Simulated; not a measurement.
# Ga5As5, r2SCAN: a self-consistent calculation at fixed positions

Program: an electronic-structure code (development build), plane waves with its own PAW datasets. The cell is a slab in vacuum. It was generated, and needn't be a real material.

## Input

Lengths are in Å, energies in eV and positions fractional. Keys for the starting density, mixing and convergence are left out.

```yaml
crystal:
  lattice:
    - [3.829405, 0.0, 0.0]
    - [1.772993, -3.435541, 0.0]
    - [0.0, 0.0, 30.40852463]
  atoms:
    - { symbol: Ga, position: [0.156124, 0.091762, 0.27952688] }
    - { symbol: Ga, position: [0.447594, 0.489266, 0.3826953] }
    - { symbol: Ga, position: [0.779646, 0.811329, 0.48937897] }
    - { symbol: Ga, position: [0.112925, 0.153691, 0.59192254] }
    - { symbol: Ga, position: [0.476097, 0.528443, 0.69227534] }
    - { symbol: As, position: [0.467717, 0.479911, 0.30775117] }
    - { symbol: As, position: [0.809589, 0.806045, 0.41008456] }
    - { symbol: As, position: [0.141718, 0.169293, 0.51388351] }
    - { symbol: As, position: [0.453215, 0.504397, 0.61770802] }
    - { symbol: As, position: [0.776932, 0.877103, 0.72047312] }
kpoints:
  mp_grid: { grid: [5, 5, 1], shift: [0.0, 0.0, 0.0] }
magnetization:
  spin_polarized: false
scf:
  occupations: { method: gaussian, width: 0.0938 }
  lower_state_search: "off"
hamiltonian:
  pseudopotentials: { kind: paw }
  xc: r2scan
efield:
  axis: 3
  dipole_correction: true
  amplitude: 0.083
basis:
  ecutwfc: 500
```

## Result

- Free energy: -43275.1147 eV per cell, -4327.5115 eV per atom (its zero depends on the PAW datasets)
- Energy extrapolated to zero smearing: -43275.1007 eV per cell
- Valence electrons: 140
- k-points at the start of the run: 13
- Spin: not polarised

Electrons near each atom are the smooth valence density's integral over a sphere (radii in Å: Ga 1.40, As 1.40). The spheres may overlap, only waves up to 11 Å⁻¹ are summed, and the values aren't ionic charges.

| Atom | Electrons |
|---|---|
| Ga 1 | 12.10 |
| Ga 2 | 12.38 |
| Ga 3 | 12.35 |
| Ga 4 | 12.36 |
| Ga 5 | 12.40 |
| As 6 | 14.41 |
| As 7 | 14.36 |
| As 8 | 14.42 |
| As 9 | 14.43 |
| As 10 | 14.13 |

Long-wave Fourier components of the smooth valence density, as its integral over the cell times exp(-iG·r), in electrons:

| h k l | d, Å | Re | Im |
|---|---|---|---|
| 0 0 1 | 30.409 | -86.8 | 0.97 |
| 0 0 2 | 15.204 | -5.03 | -0.56 |
| 0 0 3 | 10.136 | 31.8 | -0.02 |
| 0 0 4 | 7.602 | 4.47 | -0.57 |
| 0 0 5 | 6.082 | -22.1 | 1.01 |
| 0 0 6 | 5.068 | -5.22 | -0.10 |
| 0 0 7 | 4.344 | 20.3 | -0.22 |
| 0 0 8 | 3.801 | 15.3 | -2.22 |
| 0 1 0 | 3.436 | -6.81 | 4.06 |
| 0 1 1 | 3.414 | -2.16 | -0.40 |
| 0 1 -1 | 3.414 | 7.72 | -3.02 |
| 1 0 0 | 3.403 | -12.6 | -2.31 |
| 1 0 1 | 3.382 | -6.65 | 0.14 |
| 1 0 -1 | 3.382 | 11.0 | 2.06 |

This state isn't known to be the ground state.
